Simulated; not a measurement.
# Ba3Cd2Sb4, PBE: a self-consistent calculation at fixed positions

Program: an electronic-structure code (development build), plane waves with its own PAW datasets. The cell is strained, with displaced atoms. It was generated, and needn't be a real material.

## Input

Lengths are in Å, energies in eV and positions fractional. Keys for the starting density, mixing and convergence are left out.

```yaml
crystal:
  lattice:
    - [0.003433, 4.801406, -0.009411]
    - [8.836643, -2.394414, 0.068462]
    - [2.828295, 0.015801, -7.130403]
  atoms:
    - { symbol: Ba, position: [0.133998, 0.284486, 0.423571] }
    - { symbol: Ba, position: [0.868157, 0.717043, 0.596685] }
    - { symbol: Ba, position: [0.023333, 0.002323, 0.007313] }
    - { symbol: Cd, position: [0.341661, 0.669827, 0.975139] }
    - { symbol: Cd, position: [0.667108, 0.334823, 0.024184] }
    - { symbol: Sb, position: [0.21926, 0.414811, 0.809503] }
    - { symbol: Sb, position: [0.786444, 0.582768, 0.20147] }
    - { symbol: Sb, position: [0.511455, 0.004171, 0.694355] }
    - { symbol: Sb, position: [0.51732, 0.008135, 0.305818] }
kpoints:
  mp_grid: { grid: [4, 3, 3], shift: [0.0, 0.0, 0.5] }
magnetization:
  spin_polarized: false
scf:
  occupations: { method: fermi_dirac, width: 0.1483 }
  lower_state_search: "off"
hamiltonian:
  pseudopotentials: { kind: paw }
  xc: pbe
basis:
  ecutwfc: 420
```

## Result

- Free energy: -60302.4784 eV per cell, -6700.2754 eV per atom (its zero depends on the PAW datasets)
- Energy extrapolated to zero smearing: -60302.4161 eV per cell
- Valence electrons: 130
- k-points at the start of the run: 19
- Spin: not polarised

Electrons near each atom are the smooth valence density's integral over a sphere (radii in Å: Ba 1.40, Cd 1.40, Sb 1.40). The spheres may overlap, only waves up to 11 Å⁻¹ are summed, and the values aren't ionic charges.

| Atom | Electrons |
|---|---|
| Ba 1 | 7.37 |
| Ba 2 | 7.36 |
| Ba 3 | 7.42 |
| Cd 4 | 18.74 |
| Cd 5 | 18.76 |
| Sb 6 | 13.21 |
| Sb 7 | 13.18 |
| Sb 8 | 13.15 |
| Sb 9 | 13.16 |

Long-wave Fourier components of the smooth valence density, as its integral over the cell times exp(-iG·r), in electrons:

| h k l | d, Å | Re | Im |
|---|---|---|---|
| 0 1 0 | 8.239 | -10.0 | -1.09 |
| 0 0 1 | 7.151 | 30.6 | 0.26 |
| 0 1 1 | 6.742 | -24.4 | 0.40 |
| 0 1 -1 | 4.633 | -23.4 | 0.42 |
| 1 -1 0 | 4.610 | -19.1 | 0.44 |
| 1 0 0 | 4.610 | -21.7 | 1.56 |
| 0 2 1 | 4.307 | -18.6 | 0.02 |
| 0 2 0 | 4.120 | 12.5 | -1.14 |
| 1 0 1 | 4.074 | 12.8 | -1.86 |
| 1 -1 -1 | 4.059 | 14.2 | -1.09 |
| 0 1 2 | 3.824 | -5.52 | -1.94 |
| 1 -1 1 | 3.713 | -24.0 | 0.02 |
| 1 0 -1 | 3.701 | -27.8 | -0.89 |
| 1 -2 0 | 3.615 | -9.48 | 0.26 |

This state isn't known to be the ground state.
